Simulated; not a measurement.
# F6Cs2Cu, PBE: a self-consistent calculation at fixed positions

Program: an electronic-structure code (development build), plane waves with its own PAW datasets. The cell is a slab in vacuum. It was generated, and needn't be a real material.

## Input

Lengths are in Å, energies in eV and positions fractional. Keys for the starting density, mixing and convergence are left out.

```yaml
crystal:
  lattice:
    - [6.303861, 0.0, 0.0]
    - [3.156837, -5.505739, 0.0]
    - [0.0, 0.0, 19.80764484]
  atoms:
    - { symbol: F, position: [0.274692, 0.318809, 0.44454304] }
    - { symbol: F, position: [0.003572, 0.030676, 0.55141127] }
    - { symbol: F, position: [0.463057, 0.032723, 0.55216951] }
    - { symbol: F, position: [0.021423, 0.428159, 0.56478157] }
    - { symbol: F, position: [0.908421, 0.265983, 0.4499126] }
    - { symbol: F, position: [0.306386, 0.900346, 0.45366022] }
    - { symbol: Cs, position: [0.525042, 0.465474, 0.57087276] }
    - { symbol: Cs, position: [0.835194, 0.854811, 0.42912724] }
    - { symbol: Cu, position: [0.179594, 0.149231, 0.49079392] }
kpoints:
  mp_grid: { grid: [4, 3, 1], shift: [0.0, 0.0, 0.0] }
magnetization:
  spin_polarized: false
scf:
  occupations: { method: fermi_dirac }
  lower_state_search: "off"
hamiltonian:
  pseudopotentials: { kind: paw }
  xc: pbe
efield:
  axis: 3
  dipole_correction: true
basis:
  ecutwfc: 420
```

## Result

- Free energy: -22815.6352 eV per cell, -2535.0706 eV per atom (its zero depends on the PAW datasets)
- Energy extrapolated to zero smearing: -22815.5280 eV per cell
- Valence electrons: 79
- k-points at the start of the run: 7
- Spin: not polarised

Electrons near each atom are the smooth valence density's integral over a sphere (radii in Å: F 0.96, Cs 1.40, Cu 1.40). The spheres may overlap, only waves up to 11 Å⁻¹ are summed, and the values aren't ionic charges.

| Atom | Electrons |
|---|---|
| F 1 | 6.71 |
| F 2 | 6.60 |
| F 3 | 6.60 |
| F 4 | 6.57 |
| F 5 | 6.73 |
| F 6 | 6.87 |
| Cs 7 | 6.67 |
| Cs 8 | 6.69 |
| Cu 9 | 21.29 |

Long-wave Fourier components of the smooth valence density, as its integral over the cell times exp(-iG·r), in electrons:

| h k l | d, Å | Re | Im |
|---|---|---|---|
| 0 0 1 | 19.808 | -74.1 | -0.33 |
| 0 0 2 | 9.904 | 60.6 | 0.90 |
| 0 0 3 | 6.603 | -42.0 | -1.85 |
| 0 1 0 | 5.506 | 16.7 | -24.4 |
| 1 1 0 | 5.473 | -11.4 | -21.0 |
| 1 0 0 | 5.469 | 13.3 | -20.8 |
| 0 1 1 | 5.305 | -15.8 | 20.4 |
| 0 1 -1 | 5.305 | -17.4 | 27.0 |
| 1 1 1 | 5.275 | 11.4 | 22.8 |
| 1 1 -1 | 5.275 | 10.7 | 19.1 |
| 1 0 1 | 5.271 | -14.0 | 18.3 |
| 1 0 -1 | 5.271 | -11.9 | 23.0 |
| 0 0 4 | 4.952 | 22.4 | 3.22 |
| 0 1 2 | 4.812 | 15.3 | -16.3 |

This state isn't known to be the ground state.
